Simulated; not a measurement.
# H2As4In2, a composed functional: a self-consistent calculation at fixed positions

Program: an electronic-structure code (development build), plane waves with its own PAW datasets. The cell is a known structure type with other elements put in, at an estimated volume. It was generated, and needn't be a real material.

## Input

Lengths are in Å, energies in eV and positions fractional. Keys for the starting density, mixing and convergence are left out.

```yaml
crystal:
  lattice:
    - [6.257226, 0.0, 0.0]
    - [0.0, 5.424515, 0.0]
    - [0.0, 0.0, 3.889948]
  atoms:
    - { symbol: H, position: [0.52, 0.213, 0.0] }
    - { symbol: H, position: [0.02, 0.787, 0.5] }
    - { symbol: As, position: [0.636, 0.018, 0.0] }
    - { symbol: As, position: [0.136, 0.982, 0.5] }
    - { symbol: As, position: [0.362, 0.478, 0.0] }
    - { symbol: As, position: [0.862, 0.522, 0.5] }
    - { symbol: In, position: [0.0, 0.26438, 0.0] }
    - { symbol: In, position: [0.5, 0.73562, 0.5] }
kpoints:
  mp_grid: { grid: [2, 2, 3], shift: [0, 0, 0] }
magnetization:
  spin_polarized: false
scf:
  occupations: { method: fermi_dirac }
hamiltonian:
  pseudopotentials: { kind: paw }
  xc:
    exchange: hjs_pbesol
    correlation: pbesol
    exx: { coeff: 0.333, omega: 0.298 }
basis:
  ecutwfc: 420
```

## Result

The hybrid ran on the mesh above. Its free energy and density were then corrected to a 3×4×5 mesh, by adding the change that a PBEsol run showed between the two meshes.

- Free energy: -30461.4597 eV per cell, -3807.6825 eV per atom (its zero depends on the PAW datasets)
- Valence electrons: 88
- k-points at the start of the run: 8
- Spin: not polarised

Electrons near each atom are the smooth valence density's integral over a sphere (radii in Å: H 0.66, As 1.40, In 1.40). The spheres may overlap, only waves up to 11 Å⁻¹ are summed, and the values aren't ionic charges.

| Atom | Electrons |
|---|---|
| H 1 | 0.95 |
| H 2 | 0.95 |
| As 3 | 14.53 |
| As 4 | 14.53 |
| As 5 | 14.20 |
| As 6 | 14.20 |
| In 7 | 11.82 |
| In 8 | 11.82 |

Long-wave Fourier components of the smooth valence density, as its integral over the cell times exp(-iG·r), in electrons:

| h k l | d, Å | Re | Im |
|---|---|---|---|
| 0 1 0 | 5.425 | -1.41 | 0.00 |
| 1 1 0 | 4.099 | -0.29 | -13.5 |
| 1 -1 0 | 4.099 | 0.29 | 13.5 |
| 1 0 1 | 3.304 | -12.8 | 0.05 |
| 1 0 -1 | 3.304 | -12.8 | 0.05 |
| 0 1 1 | 3.161 | 0.00 | -22.2 |
| 0 1 -1 | 3.161 | 0.00 | -22.2 |
| 2 0 0 | 3.129 | 10.7 | -0.47 |
| 1 1 1 | 2.821 | -1.84 | 29.0 |
| 1 1 -1 | 2.821 | -1.84 | 29.0 |
| 1 -1 1 | 2.821 | -1.84 | 29.0 |
| 1 -1 -1 | 2.821 | -1.84 | 29.0 |
| 0 2 0 | 2.712 | 21.8 | 0.00 |
| 2 1 0 | 2.710 | -0.57 | -36.9 |

This state isn't known to be the ground state.
